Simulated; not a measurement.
# NbN, a composed functional: a self-consistent calculation at fixed positions

Program: an electronic-structure code (development build), plane waves with its own PAW datasets. The cell is a known structure type with other elements put in, at an estimated volume. It was generated, and needn't be a real material.

## Input

Lengths are in Å, energies in eV and positions fractional. Keys for the starting density, mixing and convergence are left out.

```yaml
crystal:
  lattice:
    - [0.0, 2.143931, 2.143931]
    - [2.143931, 0.0, 2.143931]
    - [2.143931, 2.143931, 0.0]
  atoms:
    - { symbol: Nb, position: [0.0, 0.0, 0.0] }
    - { symbol: "N", position: [0.5, 0.5, 0.5] }
kpoints:
  mp_grid: { grid: [7, 7, 7], shift: [0.0, 0.0, 0.0] }
magnetization:
  spin_polarized: false
scf:
  occupations: { method: gaussian, width: 0.2634 }
  lower_state_search: "off"
hamiltonian:
  pseudopotentials: { kind: paw }
  xc:
    exchange: { pbe: { weight: 1.0, kappa: 0.467, mu: 0.1998 } }
    correlation: pbesol
basis:
  ecutwfc: 420
```

## Result

- Free energy: -4923.7003 eV per cell, -2461.8501 eV per atom (its zero depends on the PAW datasets)
- Energy extrapolated to zero smearing: -4923.6848 eV per cell
- Valence electrons: 18
- k-points at the start of the run: 20
- Spin: not polarised

Electrons near each atom are the smooth valence density's integral over a sphere (radii in Å: Nb 1.40, N 1.02). The spheres may overlap, only waves up to 11 Å⁻¹ are summed, and the values aren't ionic charges.

| Atom | Electrons |
|---|---|
| Nb 1 | 12.05 |
| N 2 | 5.22 |

Long-wave Fourier components of the smooth valence density, as its integral over the cell times exp(-iG·r), in electrons:

| h k l | d, Å | Re | Im |
|---|---|---|---|
| 0 0 1 | 2.476 | 2.48 | 0.00 |
| 0 1 0 | 2.476 | 2.48 | 0.00 |
| 1 0 0 | 2.476 | 2.48 | 0.00 |
| 1 1 1 | 2.476 | 2.48 | 0.00 |
| 0 1 1 | 2.144 | 6.59 | 0.00 |
| 1 0 1 | 2.144 | 6.59 | 0.00 |
| 1 1 0 | 2.144 | 6.59 | 0.00 |
| 1 2 1 | 1.516 | 2.95 | 0.00 |
| 2 1 1 | 1.516 | 2.95 | 0.00 |
| 0 1 -1 | 1.516 | 2.95 | 0.00 |
| 1 0 -1 | 1.516 | 2.95 | 0.00 |
| 1 1 2 | 1.516 | 2.95 | 0.00 |
| 1 -1 0 | 1.516 | 2.95 | 0.00 |
| 0 1 2 | 1.293 | 0.34 | 0.00 |

This state isn't known to be the ground state.
